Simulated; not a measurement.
# Hg2Co2Cl6, a composed functional +U: a self-consistent calculation at fixed positions

Program: an electronic-structure code (development build), plane waves with its own PAW datasets. The cell is a known structure type with other elements put in, then strained and with its atoms displaced. It was generated, and needn't be a real material.

## Input

Lengths are in Å, energies in eV and positions fractional. Keys for the starting density, mixing and convergence are left out.

```yaml
crystal:
  lattice:
    - [6.606337, 0.087423, 0.192886]
    - [-3.227458, 5.672503, -0.052612]
    - [0.161539, 0.042386, 5.74328]
  atoms:
    - { symbol: Hg, position: [0.334644, 0.65717, 0.753486] }
    - { symbol: Hg, position: [0.664294, 0.362174, 0.227684] }
    - { symbol: Co, position: [0.998524, 0.003543, 0.997108] }
    - { symbol: Co, position: [0.017593, 0.013756, 0.498877] }
    - { symbol: Cl, position: [0.162822, 0.866811, 0.230649] }
    - { symbol: Cl, position: [0.304954, 0.151708, 0.734104] }
    - { symbol: Cl, position: [0.170282, 0.348821, 0.298736] }
    - { symbol: Cl, position: [0.865872, 0.132626, 0.729944] }
    - { symbol: Cl, position: [0.678701, 0.844964, 0.245174] }
    - { symbol: Cl, position: [0.834853, 0.697504, 0.770125] }
kpoints:
  mp_grid: { grid: [3, 3, 3], shift: [0.0, 0.0, 0.0] }
magnetization:
  spin_polarized: false
scf:
  occupations: { method: tetrahedron }
  lower_state_search: "off"
hamiltonian:
  pseudopotentials: { kind: paw }
  xc: { exchange: { slater: 0.35, pbe: 0.65 }, correlation: lda }
  hubbard:
    projectors: all-electron-ortho-atomic
    sites: [{ species: Co, l: d, u_eff: 5.06 }]
basis:
  ecutwfc: 420
```

## Result

- Free energy: -44262.6733 eV per cell, -4426.2673 eV per atom (its zero depends on the PAW datasets)
- Valence electrons: 116
- k-points at the start of the run: 14
- Spin: not polarised

Electrons near each atom are the smooth valence density's integral over a sphere (radii in Å: Hg 1.40, Co 1.39, Cl 1.28). The spheres may overlap, only waves up to 11 Å⁻¹ are summed, and the values aren't ionic charges.

| Atom | Electrons |
|---|---|
| Hg 1 | 18.48 |
| Hg 2 | 18.48 |
| Co 3 | 17.00 |
| Co 4 | 17.31 |
| Cl 5 | 6.30 |
| Cl 6 | 6.27 |
| Cl 7 | 6.20 |
| Cl 8 | 6.49 |
| Cl 9 | 6.20 |
| Cl 10 | 6.25 |

Eigenvalues of the Hubbard occupation matrices (for one spin):

- Co 3 3d: 0.40 0.45 0.99 0.99 0.99
- Co 4 3d: 0.41 0.45 0.99 0.99 0.99

Long-wave Fourier components of the smooth valence density, as its integral over the cell times exp(-iG·r), in electrons:

| h k l | d, Å | Re | Im |
|---|---|---|---|
| 1 0 0 | 5.778 | 21.0 | -2.56 |
| 0 0 1 | 5.736 | 1.37 | 0.46 |
| 0 1 0 | 5.714 | 18.9 | 0.47 |
| 1 -1 0 | 5.650 | 27.5 | 0.55 |
| 1 0 1 | 4.192 | 18.0 | 6.32 |
| 1 -1 1 | 4.112 | -23.2 | -2.79 |
| 0 1 1 | 4.077 | -18.8 | 5.45 |
| 0 1 -1 | 4.020 | 16.6 | -0.04 |
| 1 0 -1 | 3.959 | -20.7 | 3.08 |
| 1 -1 -1 | 3.943 | 20.0 | -3.81 |
| 1 1 0 | 3.337 | 45.2 | -4.18 |
| 2 -1 0 | 3.298 | 45.7 | 1.99 |
| 1 -2 0 | 3.263 | 45.3 | 3.49 |
| 1 1 1 | 2.937 | 0.82 | 2.55 |

This state isn't known to be the ground state.
